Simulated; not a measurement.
# LaTl, r2SCAN: a self-consistent calculation at fixed positions

Program: an electronic-structure code (development build), plane waves with its own PAW datasets. The cell is a known structure type with other elements put in, at an estimated volume. It was generated, and needn't be a real material.

## Input

Lengths are in Å, energies in eV and positions fractional. Keys for the starting density, mixing and convergence are left out.

```yaml
crystal:
  lattice:
    - [3.855872, 0.0, 0.0]
    - [0.0, 3.855872, 0.0]
    - [0.0, 0.0, 3.855872]
  atoms:
    - { symbol: La, position: [0.5, 0.5, 0.5] }
    - { symbol: Tl, position: [0.0, 0.0, 0.0] }
kpoints:
  mp_grid: { grid: [5, 5, 5], shift: [0.5, 0.5, 0.5] }
magnetization:
  spin_polarized: false
scf:
  occupations: { method: fermi_dirac }
  lower_state_search: "off"
hamiltonian:
  pseudopotentials: { kind: paw }
  xc: r2scan
basis:
  ecutwfc: 500
```

## Result

- Free energy: -17724.2586 eV per cell, -8862.1293 eV per atom (its zero depends on the PAW datasets)
- Energy extrapolated to zero smearing: -17724.2334 eV per cell
- Valence electrons: 24
- k-points at the start of the run: 10
- Spin: not polarised

Electrons near each atom are the smooth valence density's integral over a sphere (radii in Å: La 1.40, Tl 1.40). The spheres may overlap, only waves up to 11 Å⁻¹ are summed, and the values aren't ionic charges.

| Atom | Electrons |
|---|---|
| La 1 | 8.24 |
| Tl 2 | 11.46 |

Long-wave Fourier components of the smooth valence density, as its integral over the cell times exp(-iG·r), in electrons:

| h k l | d, Å | Re | Im |
|---|---|---|---|
| 0 0 1 | 3.856 | 3.07 | 0.00 |
| 0 1 0 | 3.856 | 3.07 | 0.00 |
| 1 0 0 | 3.856 | 3.07 | 0.00 |
| 0 1 1 | 2.727 | 9.45 | 0.00 |
| 0 1 -1 | 2.727 | 9.45 | 0.00 |
| 1 0 1 | 2.727 | 9.45 | 0.00 |
| 1 0 -1 | 2.727 | 9.45 | 0.00 |
| 1 1 0 | 2.727 | 9.45 | 0.00 |
| 1 -1 0 | 2.727 | 9.45 | 0.00 |
| 1 1 1 | 2.226 | 2.43 | 0.00 |
| 1 1 -1 | 2.226 | 2.43 | 0.00 |
| 1 -1 1 | 2.226 | 2.43 | 0.00 |
| 1 -1 -1 | 2.226 | 2.43 | 0.00 |
| 0 0 2 | 1.928 | 4.76 | 0.00 |

This state isn't known to be the ground state.
